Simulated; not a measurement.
# Ba2Bi2F6, PBEsol: a self-consistent calculation at fixed positions

Program: an electronic-structure code (development build), plane waves with its own PAW datasets. The cell is a known structure type with other elements put in, then strained and with its atoms displaced. It was generated, and needn't be a real material.

## Input

Lengths are in Å, energies in eV and positions fractional. Keys for the starting density, mixing and convergence are left out.

```yaml
crystal:
  lattice:
    - [0.011407, 4.420806, 4.507027]
    - [4.538792, -0.015171, 4.533605]
    - [4.553791, 4.462384, -0.030171]
  atoms:
    - { symbol: Ba, position: [0.177706, 0.218389, 0.280943] }
    - { symbol: Ba, position: [0.786846, 0.757959, 0.717324] }
    - { symbol: Bi, position: [0.960107, 0.006023, 0.012075] }
    - { symbol: Bi, position: [0.525332, 0.466582, 0.535027] }
    - { symbol: F, position: [0.753021, 0.247341, 0.284473] }
    - { symbol: F, position: [0.23886, 0.730034, 0.294514] }
    - { symbol: F, position: [0.267269, 0.769404, 0.701508] }
    - { symbol: F, position: [0.728235, 0.266402, 0.706999] }
    - { symbol: F, position: [0.253122, 0.296914, 0.727918] }
    - { symbol: F, position: [0.709604, 0.751679, 0.252506] }
kpoints:
  mp_grid: { grid: [4, 4, 4], shift: [0.0, 0.0, 0.0] }
magnetization:
  spin_polarized: false
scf:
  occupations: { method: fermi_dirac }
  lower_state_search: "off"
hamiltonian:
  pseudopotentials: { kind: paw }
  xc: pbesol
basis:
  ecutwfc: 420
```

## Result

- Free energy: -41010.0886 eV per cell, -4101.0089 eV per atom (its zero depends on the PAW datasets)
- Energy extrapolated to zero smearing: -41009.9987 eV per cell
- Valence electrons: 92
- k-points at the start of the run: 36
- Spin: not polarised

Electrons near each atom are the smooth valence density's integral over a sphere (radii in Å: Ba 1.40, Bi 1.40, F 0.96). The spheres may overlap, only waves up to 11 Å⁻¹ are summed, and the values aren't ionic charges.

| Atom | Electrons |
|---|---|
| Ba 1 | 7.38 |
| Ba 2 | 7.36 |
| Bi 3 | 12.88 |
| Bi 4 | 14.05 |
| F 5 | 6.74 |
| F 6 | 6.68 |
| F 7 | 6.70 |
| F 8 | 7.04 |
| F 9 | 6.73 |
| F 10 | 6.71 |

Long-wave Fourier components of the smooth valence density, as its integral over the cell times exp(-iG·r), in electrons:

| h k l | d, Å | Re | Im |
|---|---|---|---|
| 0 0 1 | 5.239 | -9.98 | 1.33 |
| 0 1 0 | 5.215 | -0.34 | -2.39 |
| 1 1 1 | 5.192 | -10.1 | 2.63 |
| 1 0 0 | 5.174 | 1.60 | 4.88 |
| 0 1 1 | 4.540 | 22.7 | -3.32 |
| 1 1 0 | 4.535 | 24.2 | 1.32 |
| 1 0 1 | 4.449 | 22.1 | -2.42 |
| 1 0 -1 | 3.210 | 12.1 | 5.60 |
| 1 2 1 | 3.208 | 13.0 | 7.10 |
| 0 1 -1 | 3.196 | 12.7 | 5.29 |
| 1 1 2 | 3.187 | 14.5 | -0.82 |
| 1 -1 0 | 3.168 | 11.7 | 1.78 |
| 2 1 1 | 3.156 | 11.3 | -3.01 |
| 1 1 -1 | 2.742 | -0.35 | 0.68 |

This state isn't known to be the ground state.
